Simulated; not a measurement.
# Pb, r2SCAN: a self-consistent calculation at fixed positions

Program: an electronic-structure code (development build), plane waves with its own PAW datasets. The system is an isolated atom, molecule or cluster in a periodic box.

## Input

Lengths are in Å, energies in eV and positions fractional. Keys for the starting density, mixing and convergence are left out.

```yaml
crystal:
  lattice:
    - [11.593993, 0.0, 0.0]
    - [0.0, 11.747404, 0.0]
    - [0.0, 0.0, 9.75645]
  atoms:
    - { symbol: Pb, position: [0.02539, 0.789974, 0.321903] }
kpoints:
  mp_grid: { grid: [1, 1, 1], shift: [0.0, 0.0, 0.0] }
magnetization:
  spin_polarized: false
scf:
  occupations: { method: gaussian, width: 0.0807 }
  lower_state_search: "off"
hamiltonian:
  pseudopotentials: { kind: paw }
  xc: r2scan
basis:
  ecutwfc: 500
```

## Result

- Free energy: -11917.0588 eV per cell, -11917.0588 eV per atom (its zero depends on the PAW datasets)
- Energy extrapolated to zero smearing: -11916.9968 eV per cell
- Valence electrons: 14
- k-points at the start of the run: 1
- Spin: not polarised

Electrons near each atom are the smooth valence density's integral over a sphere (radii in Å: Pb 1.40). The spheres may overlap, only waves up to 11 Å⁻¹ are summed, and the values aren't ionic charges.

| Atom | Electrons |
|---|---|
| Pb 1 | 11.84 |

Long-wave Fourier components of the smooth valence density, as its integral over the cell times exp(-iG·r), in electrons:

| h k l | d, Å | Re | Im |
|---|---|---|---|
| 0 1 0 | 11.747 | 3.30 | 12.9 |
| 1 0 0 | 11.594 | 13.1 | -2.11 |
| 0 0 1 | 9.756 | -5.67 | -11.7 |
| 1 1 0 | 8.252 | 5.03 | 11.5 |
| 1 -1 0 | 8.252 | 1.15 | -12.5 |
| 0 1 1 | 7.505 | 9.43 | -7.99 |
| 0 1 -1 | 7.505 | -12.1 | -2.46 |
| 1 0 1 | 7.465 | -7.09 | -10.1 |
| 1 0 -1 | 7.465 | -3.56 | 11.8 |
| 1 1 1 | 6.301 | 7.66 | -8.95 |
| 1 1 -1 | 6.301 | -11.8 | -0.48 |
| 1 -1 1 | 6.301 | -11.0 | 4.15 |
| 1 -1 -1 | 6.301 | 10.1 | 6.09 |
| 0 2 0 | 5.874 | -10.1 | 5.52 |

This state isn't known to be the ground state.
